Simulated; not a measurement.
# MoYBa2O6, LDA +U with spin-orbit coupling: a self-consistent calculation at fixed positions

Program: an electronic-structure code (development build), plane waves with its own PAW datasets. The cell is a known structure type with other elements put in, at an estimated volume. It was generated, and needn't be a real material.

## Input

Lengths are in Å, energies in eV and positions fractional. Keys for the starting density, mixing and convergence are left out.

```yaml
crystal:
  lattice:
    - [0.0, 4.18495485, 4.18495485]
    - [4.18495485, 0.0, 4.18495485]
    - [4.18495485, 4.18495485, 0.0]
  atoms:
    - { symbol: Mo, position: [0.0, 0.0, 0.0] }
    - { symbol: "Y", position: [0.5, 0.5, 0.5] }
    - { symbol: Ba, position: [0.25, 0.25, 0.25] }
    - { symbol: Ba, position: [0.75, 0.75, 0.75] }
    - { symbol: O, position: [0.766430592, 0.233569408, 0.233569408] }
    - { symbol: O, position: [0.233569408, 0.766430592, 0.766430592] }
    - { symbol: O, position: [0.233569408, 0.766430592, 0.233569408] }
    - { symbol: O, position: [0.766430592, 0.233569408, 0.766430592] }
    - { symbol: O, position: [0.233569408, 0.233569408, 0.766430592] }
    - { symbol: O, position: [0.766430592, 0.766430592, 0.233569408] }
kpoints:
  mp_grid: { grid: [4, 4, 4], shift: [0.0, 0.0, 0.0] }
magnetization:
  noncollinear: true
  spin_orbit: true
scf:
  occupations: { method: fermi_dirac, width: 0.0133 }
hamiltonian:
  pseudopotentials: { kind: paw_fr }
  xc: lda
  hubbard:
    projectors: all-electron-ortho-atomic
    sites: [{ species: Mo, l: d, u_eff: 2.82 }]
basis:
  ecutwfc: 420
```

## Result

- Free energy: -23501.0511 eV per cell, -2350.1051 eV per atom (its zero depends on the PAW datasets)
- Energy extrapolated to zero smearing: -23501.0493 eV per cell
- Valence electrons: 81
- k-points at the start of the run: 36 (the crystal's symmetry wasn't imposed)
- Spin: spinor wavefunctions, with every site's spin moment under 0.01 μB

Electrons near each atom are the smooth valence density's integral over a sphere (radii in Å: Mo 1.40, Y 1.40, Ba 1.40, O 0.95). The spheres may overlap, only waves up to 11 Å⁻¹ are summed, and the values aren't ionic charges.

| Atom | Electrons |
|---|---|
| Mo 1 | 13.53 |
| Y 2 | 9.24 |
| Ba 3 | 7.36 |
| Ba 4 | 7.36 |
| O 5 | 5.69 |
| O 6 | 5.69 |
| O 7 | 5.69 |
| O 8 | 5.69 |
| O 9 | 5.69 |
| O 10 | 5.69 |

Eigenvalues of the Hubbard occupation matrices (spin and orbital together):

- Mo 1 4d: 0.36 0.36 0.39 0.39 0.39 0.39 0.40 0.40 0.56 0.56

Long-wave Fourier components of the smooth valence density, as its integral over the cell times exp(-iG·r), in electrons:

| h k l | d, Å | Re | Im |
|---|---|---|---|
| 0 0 1 | 4.832 | 6.10 | 0.00 |
| 0 1 0 | 4.832 | 6.10 | 0.00 |
| 1 0 0 | 4.832 | 6.10 | 0.00 |
| 1 1 1 | 4.832 | 6.10 | 0.00 |
| 0 1 1 | 4.185 | 16.7 | 0.00 |
| 1 0 1 | 4.185 | 16.8 | 0.00 |
| 1 1 0 | 4.185 | 16.8 | 0.00 |
| 1 2 1 | 2.959 | 10.7 | 0.00 |
| 2 1 1 | 2.959 | 10.7 | 0.00 |
| 0 1 -1 | 2.959 | 10.7 | 0.00 |
| 1 0 -1 | 2.959 | 10.7 | 0.00 |
| 1 1 2 | 2.959 | 10.7 | 0.00 |
| 1 -1 0 | 2.959 | 10.7 | 0.00 |
| 1 1 -1 | 2.524 | 1.13 | 0.00 |

A later search on this cell and these settings reached a state 16 meV per atom lower, so the state above isn't the ground state.
